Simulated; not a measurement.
# SeW, r2SCAN: a self-consistent calculation at fixed positions

Program: an electronic-structure code (development build), plane waves with its own PAW datasets. The cell is a crystal's, with a point defect. It was generated, and needn't be a real material.

## Input

Lengths are in Å, energies in eV and positions fractional. Keys for the starting density, mixing and convergence are left out.

```yaml
crystal:
  lattice:
    - [-0.119046, 2.875463, 2.850831]
    - [2.828145, -0.006328, 2.738113]
    - [2.812037, 2.746636, 0.009781]
  atoms:
    - { symbol: Se, position: [0.478134, 0.503636, 0.434408] }
    - { symbol: W, position: [0.930296, 0.048023, 0.983143] }
kpoints:
  mp_grid: { grid: [5, 6, 6], shift: [0.5, 0.5, 0.5] }
magnetization:
  spin_polarized: false
scf:
  occupations: { method: fermi_dirac, width: 0.0437 }
  lower_state_search: "off"
hamiltonian:
  pseudopotentials: { kind: paw }
  xc: r2scan
basis:
  ecutwfc: 500
```

## Result

- Free energy: -15872.2306 eV per cell, -7936.1153 eV per atom (its zero depends on the PAW datasets)
- Energy extrapolated to zero smearing: -15872.2149 eV per cell
- Valence electrons: 30
- k-points at the start of the run: 90
- Spin: not polarised

Electrons near each atom are the smooth valence density's integral over a sphere (radii in Å: Se 1.40, W 1.40). The spheres may overlap, only waves up to 11 Å⁻¹ are summed, and the values aren't ionic charges.

| Atom | Electrons |
|---|---|
| Se 1 | 15.09 |
| W 2 | 12.03 |

Long-wave Fourier components of the smooth valence density, as its integral over the cell times exp(-iG·r), in electrons:

| h k l | d, Å | Re | Im |
|---|---|---|---|
| 1 0 0 | 3.403 | -4.10 | 1.98 |
| 0 1 0 | 3.226 | -3.83 | -2.14 |
| 1 1 1 | 3.220 | -2.12 | -3.87 |
| 0 0 1 | 3.203 | -2.55 | -3.76 |
| 0 1 1 | 2.876 | 16.5 | 2.61 |
| 1 0 1 | 2.810 | 14.6 | 8.90 |
| 1 1 0 | 2.786 | 16.8 | 2.09 |
| 1 -1 0 | 2.058 | 11.0 | 4.11 |
| 1 0 -1 | 2.037 | 11.5 | -0.80 |
| 2 1 1 | 2.022 | 9.34 | 7.40 |
| 1 2 1 | 1.967 | 10.5 | 3.44 |
| 1 1 2 | 1.965 | 8.14 | 7.45 |
| 0 1 -1 | 1.938 | 10.3 | -4.65 |
| 1 -1 -1 | 1.773 | -4.16 | 3.38 |

This state isn't known to be the ground state.
